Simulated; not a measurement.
# NaBeH3, PBE: a self-consistent calculation at fixed positions

Program: an electronic-structure code (development build), plane waves with its own PAW datasets. The cell is strained, with displaced atoms. It was generated, and needn't be a real material.

## Input

Lengths are in Å, energies in eV and positions fractional. Keys for the starting density, mixing and convergence are left out.

```yaml
crystal:
  lattice:
    - [3.178605, -0.027366, 0.003869]
    - [-0.027366, 3.080564, -0.01861]
    - [0.003869, -0.01861, 3.247093]
  atoms:
    - { symbol: Na, position: [0.509084, 0.482554, 0.502535] }
    - { symbol: Be, position: [0.992162, 0.010519, 0.997893] }
    - { symbol: H, position: [0.98276, 0.007948, 0.485763] }
    - { symbol: H, position: [0.494696, 0.007934, 0.99609] }
    - { symbol: H, position: [0.012989, 0.532136, 0.996269] }
kpoints:
  mp_grid: { grid: [6, 6, 6], shift: [0.0, 0.5, 0.0] }
magnetization:
  spin_polarized: false
scf:
  occupations: { method: fermi_dirac }
  lower_state_search: "off"
hamiltonian:
  pseudopotentials: { kind: paw }
  xc: pbe
basis:
  ecutwfc: 420
```

## Result

- Free energy: -1626.7716 eV per cell, -325.3543 eV per atom (its zero depends on the PAW datasets)
- Energy extrapolated to zero smearing: -1626.7716 eV per cell
- Valence electrons: 14
- k-points at the start of the run: 108
- Spin: not polarised

Electrons near each atom are the smooth valence density's integral over a sphere (radii in Å: Na 1.40, Be 1.31, H 0.66). The spheres may overlap, only waves up to 11 Å⁻¹ are summed, and the values aren't ionic charges.

| Atom | Electrons |
|---|---|
| Na 1 | 8.61 |
| Be 2 | 2.48 |
| H 3 | 0.74 |
| H 4 | 0.74 |
| H 5 | 0.76 |

Long-wave Fourier components of the smooth valence density, as its integral over the cell times exp(-iG·r), in electrons:

| h k l | d, Å | Re | Im |
|---|---|---|---|
| 0 0 1 | 3.247 | -5.40 | 0.08 |
| 1 0 0 | 3.178 | -5.38 | 0.43 |
| 0 1 0 | 3.080 | -5.32 | -0.70 |
| 1 0 1 | 2.274 | 5.37 | -0.60 |
| 1 0 -1 | 2.269 | 5.36 | -0.29 |
| 0 1 -1 | 2.248 | 5.31 | 0.91 |
| 1 -1 0 | 2.231 | 5.22 | -0.98 |
| 0 1 1 | 2.222 | 5.27 | 0.60 |
| 1 1 0 | 2.193 | 5.24 | 0.52 |
| 1 -1 1 | 1.848 | -6.23 | 0.66 |
| 1 -1 -1 | 1.830 | -6.21 | 0.64 |
| 1 1 -1 | 1.823 | -6.21 | -0.14 |
| 1 1 1 | 1.812 | -6.18 | -0.12 |
| 0 0 2 | 1.623 | 5.40 | -0.04 |

This state isn't known to be the ground state.
